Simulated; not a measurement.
# ThPd2Ge2, r2SCAN: a self-consistent calculation at fixed positions

Program: an electronic-structure code (development build), plane waves with its own PAW datasets. The cell matches entry 1539345 of the Crystallography Open Database, at 0.997 times its volume per atom.

## Input

Lengths are in Å, energies in eV and positions fractional. Keys for the starting density, mixing and convergence are left out.

```yaml
crystal:
  lattice:
    - [-2.14545009, 2.14545009, 5.04717758]
    - [2.14545009, -2.14545009, 5.04717758]
    - [2.14545009, 2.14545009, -5.04717758]
  atoms:
    - { symbol: Th, position: [0.0, 0.0, 0.0] }
    - { symbol: Pd, position: [0.75, 0.25, 0.5] }
    - { symbol: Pd, position: [0.25, 0.75, 0.5] }
    - { symbol: Ge, position: [0.375, 0.375, 0.0] }
    - { symbol: Ge, position: [0.625, 0.625, 0.0] }
kpoints:
  mp_grid: { grid: [5, 5, 6], shift: [0.0, 0.0, 0.5] }
magnetization:
  spin_polarized: false
scf:
  occupations: { method: fermi_dirac }
  lower_state_search: "off"
hamiltonian:
  pseudopotentials: { kind: paw }
  xc: r2scan
basis:
  ecutwfc: 500
```

## Result

- Free energy: -35826.0465 eV per cell, -7165.2093 eV per atom (its zero depends on the PAW datasets)
- Energy extrapolated to zero smearing: -35826.0125 eV per cell
- Valence electrons: 76
- k-points at the start of the run: 45
- Spin: not polarised

Electrons near each atom are the smooth valence density's integral over a sphere (radii in Å: Th 1.40, Pd 1.40, Ge 1.40). The spheres may overlap, only waves up to 11 Å⁻¹ are summed, and the values aren't ionic charges.

| Atom | Electrons |
|---|---|
| Th 1 | 8.46 |
| Pd 2 | 17.60 |
| Pd 3 | 17.60 |
| Ge 4 | 13.36 |
| Ge 5 | 13.36 |

Long-wave Fourier components of the smooth valence density, as its integral over the cell times exp(-iG·r), in electrons:

| h k l | d, Å | Re | Im |
|---|---|---|---|
| 1 1 -1 | 5.047 | -22.9 | 0.00 |
| 0 1 0 | 3.949 | -9.79 | 0.00 |
| 0 1 -1 | 3.949 | -9.79 | 0.00 |
| 1 0 0 | 3.949 | -9.79 | 0.00 |
| 1 0 -1 | 3.949 | -9.79 | 0.00 |
| 0 0 1 | 3.034 | -0.34 | 0.00 |
| 1 -1 0 | 3.034 | -0.34 | 0.00 |
| 1 2 -2 | 2.648 | 15.5 | 0.00 |
| 1 2 -1 | 2.648 | 15.5 | 0.00 |
| 2 1 -2 | 2.648 | 15.5 | 0.00 |
| 2 1 -1 | 2.648 | 15.5 | 0.00 |
| 0 2 -1 | 2.600 | 23.2 | 0.00 |
| 1 1 0 | 2.600 | 23.2 | 0.00 |
| 1 1 -2 | 2.600 | 23.2 | 0.00 |

This state isn't known to be the ground state.
